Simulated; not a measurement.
# Mn4Dy2Si4, r2SCAN: a self-consistent calculation at fixed positions

Program: an electronic-structure code (development build), plane waves with its own PAW datasets. The cell matches entry 1541355 of the Crystallography Open Database, at 1.035 times its volume per atom.

## Input

Lengths are in Å, energies in eV and positions fractional. Keys for the starting density, mixing and convergence are left out.

```yaml
crystal:
  lattice:
    - [-1.98035784, 1.98035784, 5.27960569]
    - [3.96071569, -3.96071569, 10.55921138]
    - [1.98035784, 1.98035784, -5.27960569]
  atoms:
    - { symbol: Mn, position: [0.75, 0.125, 0.5] }
    - { symbol: Mn, position: [0.75, 0.625, 0.5] }
    - { symbol: Mn, position: [0.25, 0.375, 0.5] }
    - { symbol: Mn, position: [0.25, 0.875, 0.5] }
    - { symbol: Dy, position: [0.0, 0.0, 0.0] }
    - { symbol: Dy, position: [0.0, 0.5, 0.0] }
    - { symbol: Si, position: [0.375, 0.1875, 0.0] }
    - { symbol: Si, position: [0.375, 0.6875, 0.0] }
    - { symbol: Si, position: [0.625, 0.3125, 0.0] }
    - { symbol: Si, position: [0.625, 0.8125, 0.0] }
kpoints:
  mp_grid: { grid: [5, 3, 6], shift: [0.0, 0.0, 0.0] }
magnetization:
  spin_polarized: true
scf:
  occupations: { method: fermi_dirac, width: 0.0198 }
hamiltonian:
  pseudopotentials: { kind: paw }
  xc: r2scan
basis:
  ecutwfc: 500
```

## Result

- Free energy: -39414.3317 eV per cell, -3941.4332 eV per atom (its zero depends on the PAW datasets)
- Energy extrapolated to zero smearing: -39414.3258 eV per cell
- Valence electrons: 116
- k-points at the start of the run: 46
- Spin: collinear
- Total spin moment of the cell: about -0.8 μB

Electrons near each atom are the smooth valence density's integral over a sphere (radii in Å: Mn 1.40, Dy 1.40, Si 1.40). The spheres may overlap, only waves up to 11 Å⁻¹ are summed, and the values aren't ionic charges. The spin moments are the program's own, from other spheres that don't overlap.

| Atom | Electrons | Spin moment, μB |
|---|---|---|
| Mn 1 | 14.73 | 2.37 |
| Mn 2 | 14.73 | 2.37 |
| Mn 3 | 14.73 | 2.37 |
| Mn 4 | 14.73 | 2.37 |
| Dy 5 | 17.73 | -4.94 |
| Dy 6 | 17.73 | -4.94 |
| Si 7 | 3.71 | -0.10 |
| Si 8 | 3.71 | -0.10 |
| Si 9 | 3.71 | -0.10 |
| Si 10 | 3.71 | -0.10 |

Long-wave Fourier components of the smooth valence density, as its integral over the cell times exp(-iG·r), in electrons:

| h k l | d, Å | Re | Im |
|---|---|---|---|
| 1 2 -1 | 5.280 | -19.4 | 0.00 |
| 0 2 0 | 3.708 | 23.7 | 0.00 |
| 1 0 -1 | 3.708 | 23.7 | 0.00 |
| 0 2 -1 | 3.708 | 23.7 | 0.00 |
| 1 0 0 | 3.708 | 23.7 | 0.00 |
| 1 -2 0 | 2.801 | -12.6 | 0.00 |
| 0 0 1 | 2.801 | -12.5 | 0.00 |
| 2 4 -2 | 2.640 | 57.7 | 0.00 |
| 1 4 -1 | 2.631 | 24.6 | 0.00 |
| 2 2 -2 | 2.631 | 24.6 | 0.00 |
| 1 4 -2 | 2.631 | 24.6 | 0.00 |
| 2 2 -1 | 2.631 | 24.6 | 0.00 |
| 0 4 -1 | 2.474 | 57.5 | 0.00 |
| 1 2 0 | 2.474 | 57.6 | 0.00 |

This state isn't known to be the ground state. An open f shell has many self-consistent states, and a run often ends in a higher one.
